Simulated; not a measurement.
# S4Tl2Co4, r2SCAN: a self-consistent calculation at fixed positions

Program: an electronic-structure code (development build), plane waves with its own PAW datasets. The cell is a slab in vacuum. It was generated, and needn't be a real material.

## Input

Lengths are in Å, energies in eV and positions fractional. Keys for the starting density, mixing and convergence are left out.

```yaml
crystal:
  lattice:
    - [3.756308, 0.0, 0.0]
    - [0.06501, 3.763182, 0.0]
    - [0.0, 0.0, 20.73107]
  atoms:
    - { symbol: S, position: [0.619799, 0.596614, 0.138778] }
    - { symbol: S, position: [0.201034, 0.124235, 0.449244] }
    - { symbol: S, position: [0.12812, 0.146466, 0.26315] }
    - { symbol: S, position: [0.748944, 0.600967, 0.571714] }
    - { symbol: Tl, position: [0.118936, 0.075597, 0.044952] }
    - { symbol: Tl, position: [0.66592, 0.628261, 0.35691] }
    - { symbol: Co, position: [0.135217, 0.603127, 0.198798] }
    - { symbol: Co, position: [0.718489, 0.125296, 0.513785] }
    - { symbol: Co, position: [0.651623, 0.102395, 0.197623] }
    - { symbol: Co, position: [0.211818, 0.613992, 0.512328] }
kpoints:
  mp_grid: { grid: [5, 5, 1], shift: [0.5, 0.0, 0.0] }
magnetization:
  spin_polarized: false
scf:
  occupations: { method: fermi_dirac }
  lower_state_search: "off"
hamiltonian:
  pseudopotentials: { kind: paw }
  xc: r2scan
basis:
  ecutwfc: 500
```

## Result

- Free energy: -47068.3442 eV per cell, -4706.8344 eV per atom (its zero depends on the PAW datasets)
- Energy extrapolated to zero smearing: -47068.1231 eV per cell
- Valence electrons: 118
- k-points at the start of the run: 13
- Spin: not polarised

Electrons near each atom are the smooth valence density's integral over a sphere (radii in Å: S 1.32, Tl 1.40, Co 1.39). The spheres may overlap, only waves up to 11 Å⁻¹ are summed, and the values aren't ionic charges.

| Atom | Electrons |
|---|---|
| S 1 | 5.56 |
| S 2 | 5.48 |
| S 3 | 5.49 |
| S 4 | 5.54 |
| Tl 5 | 11.17 |
| Tl 6 | 11.20 |
| Co 7 | 17.04 |
| Co 8 | 17.02 |
| Co 9 | 17.00 |
| Co 10 | 17.04 |

Long-wave Fourier components of the smooth valence density, as the integral over the cell of the density times exp(-iG·r), in electrons:

| h k l | d, Å | Re | Im |
|---|---|---|---|
| 0 0 1 | 20.731 | -26.1 | -52.5 |
| 0 0 2 | 10.366 | 15.3 | -25.8 |
| 0 0 3 | 6.910 | -46.8 | 15.5 |
| 0 0 4 | 5.183 | 32.3 | 5.77 |
| 0 0 5 | 4.146 | 5.39 | 12.1 |
| 0 1 0 | 3.763 | -0.08 | 0.34 |
| 1 0 0 | 3.756 | 4.55 | 2.61 |
| 0 1 1 | 3.703 | 10.6 | -4.16 |
| 0 1 -1 | 3.703 | 8.68 | -5.35 |
| 1 0 1 | 3.696 | 6.90 | -8.16 |
| 1 0 -1 | 3.696 | 3.84 | -7.61 |
| 0 1 2 | 3.537 | 2.62 | -6.61 |
| 0 1 -2 | 3.537 | 8.22 | -0.58 |
| 1 0 2 | 3.531 | 2.73 | -9.55 |

This state isn't known to be the ground state. Spin polarisation was switched off, and a magnetic state may lie much lower.
